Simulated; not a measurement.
# Br2F8Rb2Pb, PBE: a self-consistent calculation at fixed positions

Program: an electronic-structure code (development build), plane waves with its own PAW datasets. The cell is a crystal's, with a point defect. It was generated, and needn't be a real material.

## Input

Lengths are in Å, energies in eV and positions fractional. Keys for the starting density, mixing and convergence are left out.

```yaml
crystal:
  lattice:
    - [0.062156, 6.498816, -0.315593]
    - [6.300281, 0.062156, -0.01106]
    - [3.191222, 3.56594, -5.904795]
  atoms:
    - { symbol: Br, position: [0.509041, 0.003121, 0.992657] }
    - { symbol: Br, position: [0.000471, 0.497147, 0.003229] }
    - { symbol: F, position: [0.771023, 0.26765, 0.763203] }
    - { symbol: F, position: [0.267715, 0.467455, 0.766705] }
    - { symbol: F, position: [0.465726, 0.974699, 0.764412] }
    - { symbol: F, position: [0.96094, 0.767366, 0.773342] }
    - { symbol: F, position: [0.740962, 0.537475, 0.230338] }
    - { symbol: F, position: [0.240959, 0.730141, 0.229456] }
    - { symbol: F, position: [0.033981, 0.225497, 0.231352] }
    - { symbol: F, position: [0.529161, 0.026035, 0.232517] }
    - { symbol: Rb, position: [0.002076, 0.999223, 0.999731] }
    - { symbol: Rb, position: [0.497546, 0.498216, 0.004588] }
    - { symbol: Pb, position: [0.172496, 0.89367, 0.453857] }
kpoints:
  mp_grid: { grid: [4, 3, 3], shift: [0.5, 0.0, 0.0] }
magnetization:
  spin_polarized: false
scf:
  occupations: { method: fermi_dirac }
  lower_state_search: "off"
hamiltonian:
  pseudopotentials: { kind: paw }
  xc: pbe
basis:
  ecutwfc: 420
```

## Result

- Free energy: -30463.7536 eV per cell, -2343.3657 eV per atom (its zero depends on the PAW datasets)
- Energy extrapolated to zero smearing: -30463.6449 eV per cell
- Valence electrons: 102
- k-points at the start of the run: 18
- Spin: not polarised

Electrons near each atom are the smooth valence density's integral over a sphere (radii in Å: Br 1.40, F 0.96, Rb 1.40, Pb 1.40). The spheres may overlap, only waves up to 11 Å⁻¹ are summed, and the values aren't ionic charges.

| Atom | Electrons |
|---|---|
| Br 1 | 7.00 |
| Br 2 | 7.05 |
| F 3 | 6.71 |
| F 4 | 6.73 |
| F 5 | 6.68 |
| F 6 | 6.90 |
| F 7 | 6.73 |
| F 8 | 6.77 |
| F 9 | 6.70 |
| F 10 | 6.84 |
| Rb 11 | 7.54 |
| Rb 12 | 7.54 |
| Pb 13 | 12.59 |

Long-wave Fourier components of the smooth valence density, as its integral over the cell times exp(-iG·r), in electrons:

| h k l | d, Å | Re | Im |
|---|---|---|---|
| 1 0 1 | 5.887 | -7.88 | 7.81 |
| 0 0 1 | 5.721 | 19.6 | -3.25 |
| 0 1 1 | 5.523 | -5.77 | -8.42 |
| 0 1 0 | 5.513 | 9.16 | 6.71 |
| 1 0 0 | 5.412 | 5.16 | -9.61 |
| 1 1 1 | 4.559 | -24.9 | 1.46 |
| 1 -1 0 | 4.472 | -15.5 | -9.44 |
| 1 1 2 | 3.695 | 10.0 | 1.70 |
| 1 -1 1 | 3.642 | 1.25 | 8.38 |
| 1 1 0 | 3.449 | 8.61 | -3.65 |
| 1 0 2 | 3.437 | 7.52 | -3.41 |
| 1 -1 -1 | 3.415 | 5.03 | 7.62 |
| 0 1 2 | 3.266 | 1.66 | 8.23 |
| 0 1 -1 | 3.260 | -8.15 | -2.66 |

This state isn't known to be the ground state.
